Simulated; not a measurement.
# ILuO2, PBEsol: a self-consistent calculation at fixed positions

Program: an electronic-structure code (development build), plane waves with its own PAW datasets. The cell is a known structure type with other elements put in, at an estimated volume. It was generated, and needn't be a real material.

## Input

Lengths are in Å, energies in eV and positions fractional. Keys for the starting density, mixing and convergence are left out.

```yaml
crystal:
  lattice:
    - [3.42708, 0.0, 0.0]
    - [-1.71354, 2.967942, 0.0]
    - [0.0, -1.978625, 6.434172]
  atoms:
    - { symbol: I, position: [0.0, 0.0, 0.0] }
    - { symbol: Lu, position: [0.5, 0.0, 0.5] }
    - { symbol: O, position: [0.223, 0.446, 0.669] }
    - { symbol: O, position: [0.777, 0.554, 0.331] }
kpoints:
  mp_grid: { grid: [6, 6, 3], shift: [0.0, 0.5, 0.0] }
magnetization:
  spin_polarized: false
scf:
  occupations: { method: cold, width: 0.0251 }
  lower_state_search: "off"
hamiltonian:
  pseudopotentials: { kind: paw }
  xc: pbesol
basis:
  ecutwfc: 420
```

## Result

- Free energy: -23167.3091 eV per cell, -5791.8273 eV per atom (its zero depends on the PAW datasets)
- Energy extrapolated to zero smearing: -23167.3093 eV per cell
- Valence electrons: 54
- k-points at the start of the run: 33
- Spin: not polarised

Electrons near each atom are the smooth valence density's integral over a sphere (radii in Å: I 1.40, Lu 1.40, O 0.95). The spheres may overlap, only waves up to 11 Å⁻¹ are summed, and the values aren't ionic charges.

| Atom | Electrons |
|---|---|
| I 1 | 14.84 |
| Lu 2 | 23.10 |
| O 3 | 5.61 |
| O 4 | 5.61 |

Long-wave Fourier components of the smooth valence density, as its integral over the cell times exp(-iG·r), in electrons:

| h k l | d, Å | Re | Im |
|---|---|---|---|
| 0 0 1 | 6.434 | -13.3 | 0.00 |
| 0 0 2 | 3.217 | 23.7 | 0.00 |
| 0 1 -1 | 2.933 | -5.62 | 0.00 |
| 1 0 0 | 2.933 | -5.62 | 0.00 |
| 1 -1 0 | 2.933 | -5.62 | 0.00 |
| 1 0 -1 | 2.837 | 18.0 | 0.00 |
| 1 -1 1 | 2.837 | 18.0 | 0.00 |
| 0 1 0 | 2.837 | 18.0 | 0.00 |
| 1 0 1 | 2.528 | 30.1 | 0.00 |
| 0 1 -2 | 2.528 | 30.1 | 0.00 |
| 1 -1 -1 | 2.528 | 30.1 | 0.00 |
| 1 0 -2 | 2.353 | -1.21 | 0.00 |
| 1 -1 2 | 2.353 | -1.21 | 0.00 |
| 0 1 1 | 2.353 | -1.19 | 0.00 |

This state isn't known to be the ground state.
